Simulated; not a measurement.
# SrB6Ca2H2Br2, a composed functional: a self-consistent calculation at fixed positions

Program: an electronic-structure code (development build), plane waves with its own PAW datasets. The cell is a stack of two films. It was generated, and needn't be a real material.

## Input

Lengths are in Å, energies in eV and positions fractional. Keys for the starting density, mixing and convergence are left out.

```yaml
crystal:
  lattice:
    - [4.032569, 0.000732, -0.001799]
    - [-0.000732, -4.032132, 0.003668]
    - [-0.005646, -0.011513, 12.639615]
  atoms:
    - { symbol: Sr, position: [0.173561, 0.008623, 0.329446] }
    - { symbol: B, position: [0.686597, 0.187712, 0.148402] }
    - { symbol: B, position: [0.65943, 0.80386, 0.142335] }
    - { symbol: B, position: [0.378698, 0.505958, 0.143268] }
    - { symbol: B, position: [0.950362, 0.514886, 0.144875] }
    - { symbol: B, position: [0.690982, 0.518654, 0.038326] }
    - { symbol: B, position: [0.688589, 0.50065, 0.254133] }
    - { symbol: Ca, position: [0.182937, 0.032939, 0.770007] }
    - { symbol: Ca, position: [0.67463, 0.531657, 0.608066] }
    - { symbol: H, position: [0.6571, 0.039114, 0.690957] }
    - { symbol: H, position: [0.190645, 0.50631, 0.685583] }
    - { symbol: Br, position: [0.162022, 0.004997, 0.497648] }
    - { symbol: Br, position: [0.668821, 0.527151, 0.880734] }
kpoints:
  mp_grid: { grid: [5, 5, 2], shift: [0.5, 0.5, 0.5] }
magnetization:
  spin_polarized: false
scf:
  occupations: { method: fermi_dirac, width: 0.0143 }
  lower_state_search: "off"
hamiltonian:
  pseudopotentials: { kind: paw }
  xc: { exchange: r2scan, correlation: pbe }
basis:
  ecutwfc: 500
```

## Result

- Free energy: -13756.5129 eV per cell, -1058.1933 eV per atom (its zero depends on the PAW datasets)
- Energy extrapolated to zero smearing: -13756.5106 eV per cell
- Valence electrons: 64
- k-points at the start of the run: 25
- Spin: not polarised

Electrons near each atom are the smooth valence density's integral over a sphere (radii in Å: Sr 1.40, B 1.15, Ca 1.40, H 0.66, Br 1.40). The spheres may overlap, only waves up to 11 Å⁻¹ are summed, and the values aren't ionic charges.

| Atom | Electrons |
|---|---|
| Sr 1 | 8.49 |
| B 2 | 3.52 |
| B 3 | 3.78 |
| B 4 | 3.41 |
| B 5 | 3.69 |
| B 6 | 3.23 |
| B 7 | 3.03 |
| Ca 8 | 8.43 |
| Ca 9 | 8.43 |
| H 10 | 0.70 |
| H 11 | 0.70 |
| Br 12 | 6.59 |
| Br 13 | 6.27 |

Long-wave Fourier components of the smooth valence density, as its integral over the cell times exp(-iG·r), in electrons:

| h k l | d, Å | Re | Im |
|---|---|---|---|
| 0 0 1 | 12.640 | -3.39 | 0.56 |
| 0 0 2 | 6.320 | -8.97 | -5.98 |
| 0 0 3 | 4.213 | -4.25 | -0.23 |
| 1 0 0 | 4.033 | -0.29 | 0.73 |
| 0 1 0 | 4.032 | -0.25 | 0.56 |
| 0 1 1 | 3.843 | -6.91 | -1.31 |
| 1 0 -1 | 3.843 | -3.17 | 7.72 |
| 1 0 1 | 3.841 | -4.05 | 5.17 |
| 0 1 -1 | 3.839 | -7.32 | 1.49 |
| 0 1 2 | 3.402 | -4.44 | 13.1 |
| 1 0 -2 | 3.401 | -12.4 | 0.25 |
| 1 0 2 | 3.398 | 8.30 | 10.6 |
| 0 1 -2 | 3.396 | -7.27 | -9.22 |
| 0 0 4 | 3.160 | -5.23 | -6.12 |

This state isn't known to be the ground state.
